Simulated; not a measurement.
# Br, a composed functional: a self-consistent calculation at fixed positions

Program: an electronic-structure code (development build), plane waves with its own PAW datasets. The system is an isolated atom, molecule or cluster in a periodic box.

## Input

Lengths are in Å, energies in eV and positions fractional. Keys for the starting density, mixing and convergence are left out.

```yaml
crystal:
  lattice:
    - [9.40692, 0.0, 0.0]
    - [0.0, 10.997819, 0.0]
    - [0.0, 0.0, 11.783841]
  atoms:
    - { symbol: Br, position: [0.345075, 0.234283, 0.545734] }
kpoints:
  mp_grid: { grid: [1, 1, 1], shift: [0.0, 0.0, 0.0] }
magnetization:
  spin_polarized: false
scf:
  occupations: { method: fermi_dirac }
  lower_state_search: "off"
hamiltonian:
  pseudopotentials: { kind: paw }
  xc:
    exchange: { pbe: { weight: 1.0, kappa: 0.58, mu: 0.1175 } }
    correlation: pbe
basis:
  ecutwfc: 420
```

## Result

- Free energy: -2723.2413 eV per cell, -2723.2413 eV per atom (its zero depends on the PAW datasets)
- Energy extrapolated to zero smearing: -2723.1062 eV per cell
- Valence electrons: 7
- k-points at the start of the run: 1
- Spin: not polarised

Electrons near each atom are the smooth valence density's integral over a sphere (radii in Å: Br 1.40). The spheres may overlap, only waves up to 11 Å⁻¹ are summed, and the values aren't ionic charges.

| Atom | Electrons |
|---|---|
| Br 1 | 5.71 |

Long-wave Fourier components of the smooth valence density, as its integral over the cell times exp(-iG·r), in electrons:

| h k l | d, Å | Re | Im |
|---|---|---|---|
| 0 0 1 | 11.784 | -6.31 | 1.87 |
| 0 1 0 | 10.998 | 0.64 | -6.49 |
| 1 0 0 | 9.407 | -3.57 | -5.26 |
| 0 1 1 | 8.040 | 1.15 | 6.03 |
| 0 1 -1 | 8.040 | -2.31 | 5.68 |
| 1 0 1 | 7.352 | 4.63 | 3.79 |
| 1 0 -1 | 7.352 | 1.82 | 5.70 |
| 1 1 0 | 7.149 | -5.21 | 2.83 |
| 1 -1 0 | 7.149 | 4.55 | -3.80 |
| 1 1 1 | 6.112 | 3.94 | -3.95 |
| 1 1 -1 | 6.112 | 5.46 | -1.17 |
| 1 -1 1 | 6.112 | -3.09 | 4.65 |
| 1 -1 -1 | 6.112 | -5.12 | 2.22 |
| 0 0 2 | 5.892 | 4.60 | -2.98 |

This state isn't known to be the ground state.
